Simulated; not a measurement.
# NdRh3B2, PBE: a self-consistent calculation at fixed positions

Program: an electronic-structure code (development build), plane waves with its own PAW datasets. The cell is a known structure type with other elements put in, at an estimated volume. It was generated, and needn't be a real material.

## Input

Lengths are in Å, energies in eV and positions fractional. Keys for the starting density, mixing and convergence are left out.

```yaml
crystal:
  lattice:
    - [5.383533, 0.0, 0.0]
    - [-2.691766, 4.66228, 0.0]
    - [0.0, 0.0, 3.080693]
  atoms:
    - { symbol: Nd, position: [0.0, 0.0, 0.0] }
    - { symbol: Rh, position: [0.5, 0.0, 0.5] }
    - { symbol: Rh, position: [0.5, 0.5, 0.5] }
    - { symbol: Rh, position: [0.0, 0.5, 0.5] }
    - { symbol: B, position: [0.3333, 0.6667, 0.0] }
    - { symbol: B, position: [0.6666, 0.3333, 0.0] }
kpoints:
  mp_grid: { grid: [4, 4, 6], shift: [0.0, 0.0, 0.0] }
magnetization:
  spin_polarized: false
scf:
  occupations: { method: fermi_dirac }
  lower_state_search: "off"
hamiltonian:
  pseudopotentials: { kind: paw }
  xc: pbe
basis:
  ecutwfc: 420
```

## Result

- Free energy: -26854.0982 eV per cell, -4475.6830 eV per atom (its zero depends on the PAW datasets)
- Energy extrapolated to zero smearing: -26853.8250 eV per cell
- Valence electrons: 71
- k-points at the start of the run: 28
- Spin: not polarised

Electrons near each atom are the smooth valence density's integral over a sphere (radii in Å: Nd 1.40, Rh 1.40, B 1.15). The spheres may overlap, only waves up to 11 Å⁻¹ are summed, and the values aren't ionic charges.

| Atom | Electrons |
|---|---|
| Nd 1 | 11.68 |
| Rh 2 | 16.72 |
| Rh 3 | 16.72 |
| Rh 4 | 16.72 |
| B 5 | 3.08 |
| B 6 | 3.08 |

Long-wave Fourier components of the smooth valence density, as its integral over the cell times exp(-iG·r), in electrons:

| h k l | d, Å | Re | Im |
|---|---|---|---|
| 0 1 0 | 4.662 | -6.14 | 0.00 |
| 1 0 0 | 4.662 | -6.15 | 0.00 |
| 1 -1 0 | 4.662 | -6.15 | 0.00 |
| 0 0 1 | 3.081 | -23.2 | 0.00 |
| 1 1 0 | 2.692 | -2.01 | 0.00 |
| 1 -2 0 | 2.692 | -2.01 | 0.00 |
| 2 -1 0 | 2.692 | -2.01 | 0.00 |
| 0 1 1 | 2.570 | 13.4 | 0.00 |
| 0 1 -1 | 2.570 | 13.4 | 0.00 |
| 1 0 1 | 2.570 | 13.4 | 0.00 |
| 1 0 -1 | 2.570 | 13.4 | 0.00 |
| 1 -1 1 | 2.570 | 13.4 | 0.00 |
| 1 -1 -1 | 2.570 | 13.4 | 0.00 |
| 0 2 0 | 2.331 | 28.2 | 0.00 |

This state isn't known to be the ground state.
